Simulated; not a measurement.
# B2O6Ba2Na2, PBE: a self-consistent calculation at fixed positions

Program: an electronic-structure code (development build), plane waves with its own PAW datasets. The cell is strained, with displaced atoms. It was generated, and needn't be a real material.

## Input

Lengths are in Å, energies in eV and positions fractional. Keys for the starting density, mixing and convergence are left out.

```yaml
crystal:
  lattice:
    - [4.598803, 2.787726, 0.02893]
    - [4.638145, -2.855366, 0.046763]
    - [0.879525, 0.01276, -5.996857]
  atoms:
    - { symbol: B, position: [0.826254, 0.840871, 0.755581] }
    - { symbol: B, position: [0.182469, 0.172218, 0.24305] }
    - { symbol: O, position: [0.727403, 0.6883, 0.674746] }
    - { symbol: O, position: [0.305616, 0.304156, 0.306535] }
    - { symbol: Ba, position: [0.168666, 0.167403, 0.772577] }
    - { symbol: Ba, position: [0.837937, 0.827231, 0.250896] }
    - { symbol: O, position: [0.69358, 0.080983, 0.807919] }
    - { symbol: O, position: [0.885815, 0.311186, 0.209196] }
    - { symbol: O, position: [0.289137, 0.886831, 0.193876] }
    - { symbol: O, position: [0.109956, 0.690256, 0.770244] }
    - { symbol: Na, position: [0.498095, 0.497938, 0.979966] }
    - { symbol: Na, position: [0.524556, 0.49465, 0.48157] }
kpoints:
  mp_grid: { grid: [4, 4, 3], shift: [0.0, 0.0, 0.5] }
magnetization:
  spin_polarized: false
scf:
  occupations: { method: fermi_dirac }
  lower_state_search: "off"
hamiltonian:
  pseudopotentials: { kind: paw }
  xc: pbe
basis:
  ecutwfc: 420
```

## Result

- Free energy: -18602.1456 eV per cell, -1550.1788 eV per atom (its zero depends on the PAW datasets)
- Energy extrapolated to zero smearing: -18602.1456 eV per cell
- Valence electrons: 80
- k-points at the start of the run: 26
- Spin: not polarised

Electrons near each atom are the smooth valence density's integral over a sphere (radii in Å: B 1.15, O 0.95, Ba 1.40, Na 1.40). The spheres may overlap, only waves up to 11 Å⁻¹ are summed, and the values aren't ionic charges.

| Atom | Electrons |
|---|---|
| B 1 | 6.44 |
| B 2 | 5.32 |
| O 3 | 5.92 |
| O 4 | 5.93 |
| Ba 5 | 7.42 |
| Ba 6 | 7.44 |
| O 7 | 6.02 |
| O 8 | 5.81 |
| O 9 | 5.81 |
| O 10 | 5.87 |
| Na 11 | 8.46 |
| Na 12 | 8.44 |

Long-wave Fourier components of the smooth valence density, as its integral over the cell times exp(-iG·r), in electrons:

| h k l | d, Å | Re | Im |
|---|---|---|---|
| 0 0 1 | 6.004 | 2.80 | -0.13 |
| 0 1 0 | 4.835 | -6.48 | 0.61 |
| 1 0 0 | 4.771 | -4.83 | 1.15 |
| 1 1 0 | 4.575 | 4.83 | 0.67 |
| 1 1 1 | 3.906 | -2.66 | -1.41 |
| 0 1 1 | 3.896 | -2.59 | -0.80 |
| 1 0 1 | 3.883 | -4.16 | -1.58 |
| 0 1 -1 | 3.648 | 11.1 | -1.88 |
| 1 0 -1 | 3.603 | 7.76 | -2.48 |
| 1 1 -1 | 3.420 | 12.5 | 1.55 |
| 0 0 2 | 3.002 | -17.9 | 2.46 |
| 1 -1 0 | 2.821 | 15.0 | -2.31 |
| 1 2 0 | 2.700 | -15.1 | 1.80 |
| 1 1 2 | 2.684 | 5.29 | 0.12 |

This state isn't known to be the ground state.
